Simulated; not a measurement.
# Ag4S6Ge2, PBE: a self-consistent calculation at fixed positions

Program: an electronic-structure code (development build), plane waves with its own PAW datasets. The cell is strained, with displaced atoms. It was generated, and needn't be a real material.

## Input

Lengths are in Å, energies in eV and positions fractional. Keys for the starting density, mixing and convergence are left out.

```yaml
crystal:
  lattice:
    - [5.885446, 3.520626, 0.025742]
    - [5.876269, -3.505341, -0.000378]
    - [-0.013647, -0.023408, -6.493846]
  atoms:
    - { symbol: Ag, position: [0.006444, 0.312036, 0.016939] }
    - { symbol: Ag, position: [0.009331, 0.692534, 0.549787] }
    - { symbol: Ag, position: [0.689314, 0.04424, 0.023782] }
    - { symbol: Ag, position: [0.316148, 0.994316, 0.538753] }
    - { symbol: S, position: [0.30131, 0.687992, 0.691441] }
    - { symbol: S, position: [0.692553, 0.323917, 0.167468] }
    - { symbol: S, position: [0.946611, 0.328095, 0.590634] }
    - { symbol: S, position: [0.053359, 0.654055, 0.103103] }
    - { symbol: S, position: [0.650728, 0.074346, 0.61546] }
    - { symbol: S, position: [0.338813, 0.929964, 0.099721] }
    - { symbol: Ge, position: [0.383694, 0.612343, 0.036454] }
    - { symbol: Ge, position: [0.60204, 0.364121, 0.526688] }
kpoints:
  mp_grid: { grid: [3, 3, 3], shift: [0.5, 0.0, 0.5] }
magnetization:
  spin_polarized: false
scf:
  occupations: { method: fermi_dirac }
  lower_state_search: "off"
hamiltonian:
  pseudopotentials: { kind: paw }
  xc: pbe
basis:
  ecutwfc: 420
```

## Result

- Free energy: -44363.8353 eV per cell, -3696.9863 eV per atom (its zero depends on the PAW datasets)
- Energy extrapolated to zero smearing: -44363.8326 eV per cell
- Valence electrons: 140
- k-points at the start of the run: 14
- Spin: not polarised

Electrons near each atom are the smooth valence density's integral over a sphere (radii in Å: Ag 1.40, S 1.32, Ge 1.40). The spheres may overlap, only waves up to 11 Å⁻¹ are summed, and the values aren't ionic charges.

| Atom | Electrons |
|---|---|
| Ag 1 | 18.07 |
| Ag 2 | 18.11 |
| Ag 3 | 18.18 |
| Ag 4 | 18.05 |
| S 5 | 5.59 |
| S 6 | 5.69 |
| S 7 | 5.31 |
| S 8 | 5.35 |
| S 9 | 5.66 |
| S 10 | 5.44 |
| Ge 11 | 13.48 |
| Ge 12 | 13.45 |

Long-wave Fourier components of the smooth valence density, as the integral over the cell of the density times exp(-iG·r), in electrons:

| h k l | d, Å | Re | Im |
|---|---|---|---|
| 0 0 1 | 6.494 | 1.67 | 4.67 |
| 1 0 0 | 6.038 | 2.23 | -2.62 |
| 0 1 0 | 6.025 | 2.98 | -5.41 |
| 1 1 0 | 5.881 | 10.5 | 4.38 |
| 1 0 -1 | 4.441 | -2.59 | 7.43 |
| 0 1 1 | 4.426 | -6.27 | -9.75 |
| 0 1 -1 | 4.408 | 1.66 | -13.5 |
| 1 0 1 | 4.404 | 5.36 | 12.1 |
| 1 1 -1 | 4.368 | 4.08 | 1.12 |
| 1 1 1 | 4.350 | 0.64 | -3.13 |
| 1 -1 0 | 3.513 | -38.7 | -1.50 |
| 2 1 0 | 3.427 | -53.6 | 1.59 |
| 1 2 0 | 3.420 | -40.8 | -0.70 |
| 0 0 2 | 3.247 | 66.2 | -44.4 |

This state isn't known to be the ground state.
